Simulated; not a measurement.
# Na2Sb4In2K4, r2SCAN: a self-consistent calculation at fixed positions

Program: an electronic-structure code (development build), plane waves with its own PAW datasets. The cell is a known structure type with other elements put in, then strained and with its atoms displaced. It was generated, and needn't be a real material.

## Input

Lengths are in Å, energies in eV and positions fractional. Keys for the starting density, mixing and convergence are left out.

```yaml
crystal:
  lattice:
    - [0.051407, -0.033647, 6.927655]
    - [6.911498, -0.126333, 0.051316]
    - [3.287422, 7.910241, -3.476088]
  atoms:
    - { symbol: Na, position: [0.27767, 0.032313, 0.969536] }
    - { symbol: Na, position: [0.755508, 0.01236, 0.991835] }
    - { symbol: Sb, position: [0.631891, 0.624348, 0.24065] }
    - { symbol: Sb, position: [0.414103, 0.378422, 0.750723] }
    - { symbol: Sb, position: [0.917193, 0.814367, 0.837106] }
    - { symbol: Sb, position: [0.139878, 0.167627, 0.223] }
    - { symbol: In, position: [0.743751, 0.511592, 0.01198] }
    - { symbol: In, position: [0.265722, 0.489127, 0.003071] }
    - { symbol: K, position: [0.842425, 0.427437, 0.663323] }
    - { symbol: K, position: [0.159818, 0.585643, 0.337285] }
    - { symbol: K, position: [0.66869, 0.017203, 0.349271] }
    - { symbol: K, position: [0.341207, 0.955377, 0.658536] }
kpoints:
  mp_grid: { grid: [3, 3, 3], shift: [0.0, 0.0, 0.5] }
magnetization:
  spin_polarized: false
scf:
  occupations: { method: gaussian, width: 0.0467 }
  lower_state_search: "off"
hamiltonian:
  pseudopotentials: { kind: paw }
  xc: r2scan
basis:
  ecutwfc: 500
```

## Result

- Free energy: -46373.3291 eV per cell, -3864.4441 eV per atom (its zero depends on the PAW datasets)
- Energy extrapolated to zero smearing: -46373.3291 eV per cell
- Valence electrons: 140
- k-points at the start of the run: 14
- Spin: not polarised

Electrons near each atom are the smooth valence density's integral over a sphere (radii in Å: Na 1.40, Sb 1.40, In 1.40, K 1.40). The spheres may overlap, only waves up to 11 Å⁻¹ are summed, and the values aren't ionic charges.

| Atom | Electrons |
|---|---|
| Na 1 | 8.34 |
| Na 2 | 8.39 |
| Sb 3 | 13.20 |
| Sb 4 | 13.18 |
| Sb 5 | 13.26 |
| Sb 6 | 13.17 |
| In 7 | 11.43 |
| In 8 | 11.40 |
| K 9 | 7.85 |
| K 10 | 7.87 |
| K 11 | 7.85 |
| K 12 | 7.85 |

Long-wave Fourier components of the smooth valence density, as its integral over the cell times exp(-iG·r), in electrons:

| h k l | d, Å | Re | Im |
|---|---|---|---|
| 0 0 1 | 7.952 | 33.4 | -0.69 |
| 0 1 0 | 6.421 | -12.1 | 0.42 |
| 1 0 -1 | 6.372 | 1.95 | 3.71 |
| 1 0 0 | 6.329 | -2.61 | -0.35 |
| 0 1 1 | 6.254 | -3.57 | 2.27 |
| 1 1 0 | 4.927 | -10.8 | 0.62 |
| 1 -1 -1 | 4.856 | -2.89 | 0.73 |
| 0 1 -1 | 4.281 | -3.47 | 0.83 |
| 1 1 -1 | 4.250 | 21.0 | -1.84 |
| 1 0 -2 | 4.229 | 7.39 | -2.77 |
| 1 0 1 | 4.191 | 5.73 | 0.58 |
| 1 -1 0 | 4.180 | 25.2 | -7.35 |
| 0 1 2 | 4.134 | -8.72 | 10.4 |
| 1 1 1 | 4.129 | -21.1 | 9.53 |

This state isn't known to be the ground state.
